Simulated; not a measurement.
# Rh6La8, r2SCAN: a self-consistent calculation at fixed positions

Program: an electronic-structure code (development build), plane waves with its own PAW datasets. The cell is disordered. It was generated, and needn't be a real material.

## Input

Lengths are in Å, energies in eV and positions fractional. Keys for the starting density, mixing and convergence are left out.

```yaml
crystal:
  lattice:
    - [6.528902, -0.226577, 0.278149]
    - [-0.983701, 8.858295, -1.620428]
    - [1.181851, 0.692819, 6.908556]
  atoms:
    - { symbol: Rh, position: [0.03147, 0.399458, 0.613341] }
    - { symbol: Rh, position: [0.921609, 0.480406, 0.008589] }
    - { symbol: Rh, position: [0.302476, 0.852777, 0.277277] }
    - { symbol: Rh, position: [0.282691, 0.376056, 0.850909] }
    - { symbol: Rh, position: [0.822137, 0.969286, 0.993174] }
    - { symbol: Rh, position: [0.424813, 0.734929, 0.748344] }
    - { symbol: La, position: [0.969857, 0.71735, 0.725267] }
    - { symbol: La, position: [0.560311, 0.204063, 0.186982] }
    - { symbol: La, position: [0.726758, 0.829308, 0.377488] }
    - { symbol: La, position: [0.034654, 0.166513, 0.278745] }
    - { symbol: La, position: [0.629687, 0.476957, 0.526426] }
    - { symbol: La, position: [0.692733, 0.142062, 0.704448] }
    - { symbol: La, position: [0.187371, 0.069256, 0.672362] }
    - { symbol: La, position: [0.289428, 0.519769, 0.245127] }
kpoints:
  mp_grid: { grid: [3, 2, 3], shift: [0.0, 0.0, 0.0] }
magnetization:
  spin_polarized: false
scf:
  occupations: { method: fermi_dirac }
  lower_state_search: "off"
hamiltonian:
  pseudopotentials: { kind: paw }
  xc: r2scan
basis:
  ecutwfc: 500
```

## Result

- Free energy: -88609.1456 eV per cell, -6329.2247 eV per atom (its zero depends on the PAW datasets)
- Energy extrapolated to zero smearing: -88608.8944 eV per cell
- Valence electrons: 190
- k-points at the start of the run: 10
- Spin: not polarised

Electrons near each atom are the smooth valence density's integral over a sphere (radii in Å: Rh 1.40, La 1.40). The spheres may overlap, only waves up to 11 Å⁻¹ are summed, and the values aren't ionic charges.

| Atom | Electrons |
|---|---|
| Rh 1 | 16.30 |
| Rh 2 | 16.04 |
| Rh 3 | 16.00 |
| Rh 4 | 16.18 |
| Rh 5 | 16.24 |
| Rh 6 | 15.99 |
| La 7 | 8.29 |
| La 8 | 8.31 |
| La 9 | 8.26 |
| La 10 | 8.36 |
| La 11 | 8.35 |
| La 12 | 8.34 |
| La 13 | 8.29 |
| La 14 | 8.27 |

Long-wave Fourier components of the smooth valence density, as its integral over the cell times exp(-iG·r), in electrons:

| h k l | d, Å | Re | Im |
|---|---|---|---|
| 0 1 0 | 8.935 | -10.6 | -2.24 |
| 0 0 1 | 6.876 | 4.77 | 17.4 |
| 1 0 0 | 6.342 | 13.3 | -9.07 |
| 0 1 -1 | 5.640 | -2.77 | 13.6 |
| 1 -1 0 | 5.531 | -11.8 | 29.8 |
| 0 1 1 | 5.276 | 5.88 | -21.5 |
| 1 0 1 | 5.191 | 9.74 | 13.9 |
| 1 1 0 | 4.874 | -7.90 | -1.78 |
| 1 -1 1 | 4.840 | -10.5 | 11.7 |
| 0 2 0 | 4.468 | 10.2 | 28.4 |
| 1 0 -1 | 4.267 | 4.80 | 2.60 |
| 1 1 1 | 4.204 | -8.55 | 12.2 |
| 1 -1 -1 | 3.922 | 14.2 | -0.77 |
| 1 -2 0 | 3.906 | 12.0 | 6.88 |

This state isn't known to be the ground state.
